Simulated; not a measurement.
# Ga2Ge2Li2, r2SCAN: a self-consistent calculation at fixed positions

Program: an electronic-structure code (development build), plane waves with its own PAW datasets. The cell matches entry 1534280 of the Crystallography Open Database, at 1.036 times its volume per atom.

## Input

Lengths are in Å, energies in eV and positions fractional. Keys for the starting density, mixing and convergence are left out.

```yaml
crystal:
  lattice:
    - [4.224424, 0.0, 0.0]
    - [-2.112212, 3.658462, 0.0]
    - [0.0, 0.0, 6.863297]
  atoms:
    - { symbol: Ga, position: [0.3333, 0.6667, 0.059] }
    - { symbol: Ga, position: [0.6666, 0.3333, 0.559] }
    - { symbol: Ge, position: [0.3333, 0.6667, 0.444] }
    - { symbol: Ge, position: [0.6666, 0.3333, 0.944] }
    - { symbol: Li, position: [0.0, 0.0, 0.247] }
    - { symbol: Li, position: [0.0, 0.0, 0.747] }
kpoints:
  mp_grid: { grid: [5, 5, 3], shift: [0.0, 0.0, 0.0] }
magnetization:
  spin_polarized: false
scf:
  occupations: { method: tetrahedron }
  lower_state_search: "off"
hamiltonian:
  pseudopotentials: { kind: paw }
  xc: r2scan
basis:
  ecutwfc: 500
```

## Result

- Free energy: -16598.3816 eV per cell, -2766.3969 eV per atom (its zero depends on the PAW datasets)
- Valence electrons: 60
- k-points at the start of the run: 24
- Spin: not polarised

Electrons near each atom are the smooth valence density's integral over a sphere (radii in Å: Ga 1.40, Ge 1.40, Li 1.40). The spheres may overlap, only waves up to 11 Å⁻¹ are summed, and the values aren't ionic charges.

| Atom | Electrons |
|---|---|
| Ga 1 | 12.18 |
| Ga 2 | 12.18 |
| Ge 3 | 13.11 |
| Ge 4 | 13.11 |
| Li 5 | 2.62 |
| Li 6 | 2.62 |

Long-wave Fourier components of the smooth valence density, as its integral over the cell times exp(-iG·r), in electrons:

| h k l | d, Å | Re | Im |
|---|---|---|---|
| 0 1 0 | 3.659 | -16.8 | 0.00 |
| 1 0 0 | 3.659 | -16.8 | -0.01 |
| 1 -1 0 | 3.659 | -16.8 | -0.01 |
| 0 0 2 | 3.432 | 26.4 | 0.21 |
| 0 1 1 | 3.228 | 12.0 | -1.20 |
| 0 1 -1 | 3.228 | -12.0 | -1.20 |
| 1 0 1 | 3.228 | -12.0 | 1.19 |
| 1 0 -1 | 3.228 | 12.0 | 1.20 |
| 1 -1 1 | 3.228 | 12.0 | -1.19 |
| 1 -1 -1 | 3.228 | -12.0 | -1.20 |
| 0 1 2 | 2.503 | -15.8 | -0.20 |
| 0 1 -2 | 2.503 | -15.8 | 0.20 |
| 1 0 2 | 2.503 | -15.8 | -0.20 |
| 1 0 -2 | 2.503 | -15.8 | 0.19 |

This state isn't known to be the ground state.
